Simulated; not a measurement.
# Ti2Tm2Bi2, a composed functional: a self-consistent calculation at fixed positions

Program: an electronic-structure code (development build), plane waves with its own PAW datasets. The cell is a known structure type with other elements put in, at an estimated volume. It was generated, and needn't be a real material.

## Input

Lengths are in Å, energies in eV and positions fractional. Keys for the starting density, mixing and convergence are left out.

```yaml
crystal:
  lattice:
    - [4.302857, 0.0, 0.0]
    - [0.0, 4.302857, 0.0]
    - [0.0, 0.0, 8.182292]
  atoms:
    - { symbol: Ti, position: [0.75, 0.25, 0.0] }
    - { symbol: Ti, position: [0.25, 0.75, 0.0] }
    - { symbol: Tm, position: [0.25, 0.25, 0.657] }
    - { symbol: Tm, position: [0.75, 0.75, 0.343] }
    - { symbol: Bi, position: [0.25, 0.25, 0.299] }
    - { symbol: Bi, position: [0.75, 0.75, 0.701] }
kpoints:
  mp_grid: { grid: [3, 3, 1], shift: [0, 0, 0] }
magnetization:
  spin_polarized: false
scf:
  occupations: { method: fermi_dirac }
hamiltonian:
  pseudopotentials: { kind: paw }
  xc:
    exchange: pbe
    correlation: pbe
    exx: { coeff: 0.457, omega: 0.298 }
basis:
  ecutwfc: 420
```

## Result

The hybrid ran on the mesh above. Its free energy and density were then corrected to a 4×4×3 mesh, by adding the change that a PBE run showed between the two meshes.

- Free energy: -55624.0043 eV per cell, -9270.6674 eV per atom (its zero depends on the PAW datasets)
- Valence electrons: 100
- Spin: not polarised

Electrons near each atom are the smooth valence density's integral over a sphere (radii in Å: Ti 1.40, Tm 1.40, Bi 1.40). The spheres may overlap, only waves up to 11 Å⁻¹ are summed, and the values aren't ionic charges.

| Atom | Electrons |
|---|---|
| Ti 1 | 10.47 |
| Ti 2 | 10.45 |
| Tm 3 | 20.69 |
| Tm 4 | 20.69 |
| Bi 5 | 13.13 |
| Bi 6 | 13.13 |

Long-wave Fourier components of the smooth valence density, as its integral over the cell times exp(-iG·r), in electrons:

| h k l | d, Å | Re | Im |
|---|---|---|---|
| 0 0 1 | 8.182 | -9.78 | 0.00 |
| 0 1 0 | 4.303 | 0.00 | 0.08 |
| 1 0 0 | 4.303 | 0.00 | -0.08 |
| 0 0 2 | 4.091 | -13.3 | 0.00 |
| 0 1 1 | 3.808 | 10.5 | -0.01 |
| 0 1 -1 | 3.808 | -10.5 | -0.01 |
| 1 0 1 | 3.808 | 10.5 | 0.01 |
| 1 0 -1 | 3.808 | -10.5 | 0.01 |
| 1 1 0 | 3.043 | -33.3 | 0.00 |
| 1 -1 0 | 3.043 | 33.3 | 0.00 |
| 0 1 2 | 2.965 | -19.1 | -0.04 |
| 0 1 -2 | 2.965 | 19.1 | -0.04 |
| 1 0 2 | 2.965 | -19.1 | 0.04 |
| 1 0 -2 | 2.965 | 19.1 | 0.05 |

This state isn't known to be the ground state.
